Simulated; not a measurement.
# N, B3LYP5: a self-consistent calculation at fixed positions

Program: an electronic-structure code (development build), plane waves with its own PAW datasets. The system is an isolated atom, molecule or cluster in a periodic box.

## Input

Lengths are in Å, energies in eV and positions fractional. Keys for the starting density, mixing and convergence are left out.

```yaml
crystal:
  lattice:
    - [9.494282, 0.0, 0.0]
    - [0.0, 9.693881, 0.0]
    - [0.0, 0.0, 9.615814]
  atoms:
    - { symbol: "N", position: [0.5, 0.5, 0.5], spin: 3.0 }
kpoints:
  mp_grid: { grid: [1, 1, 1], shift: [0, 0, 0] }
magnetization:
  spin_polarized: true
scf:
  occupations: { method: fermi_dirac, width: 0.0629 }
hamiltonian:
  pseudopotentials: { kind: paw }
  xc: b3lyp5
basis:
  ecutwfc: 420
```

## Result

- Free energy: -379.9858 eV per cell, -379.9858 eV per atom (its zero depends on the PAW datasets)
- Valence electrons: 5
- k-points at the start of the run: 1
- Spin: collinear
- Total spin moment of the cell: about 3.0 μB

Electrons near each atom are the smooth valence density's integral over a sphere (radii in Å: N 1.02). The spheres may overlap, only waves up to 11 Å⁻¹ are summed, and the values aren't ionic charges. The spin moments are the program's own, from other spheres that don't overlap.

| Atom | Electrons | Spin moment, μB |
|---|---|---|
| N 1 | 4.04 | 3.00 |

Long-wave Fourier components of the smooth valence density, as its integral over the cell times exp(-iG·r), in electrons:

| h k l | d, Å | Re | Im |
|---|---|---|---|
| 0 1 0 | 9.694 | -4.77 | 0.00 |
| 0 0 1 | 9.616 | -4.76 | 0.00 |
| 1 0 0 | 9.494 | -4.76 | 0.00 |
| 0 1 1 | 6.827 | 4.55 | 0.00 |
| 0 1 -1 | 6.827 | 4.55 | 0.00 |
| 1 1 0 | 6.783 | 4.54 | 0.00 |
| 1 -1 0 | 6.783 | 4.54 | 0.00 |
| 1 0 1 | 6.756 | 4.54 | 0.00 |
| 1 0 -1 | 6.756 | 4.54 | 0.00 |
| 1 1 1 | 5.543 | -4.33 | 0.00 |
| 1 1 -1 | 5.543 | -4.33 | 0.00 |
| 1 -1 1 | 5.543 | -4.33 | 0.00 |
| 1 -1 -1 | 5.543 | -4.33 | 0.00 |
| 0 2 0 | 4.847 | 4.15 | 0.00 |

This state isn't known to be the ground state.
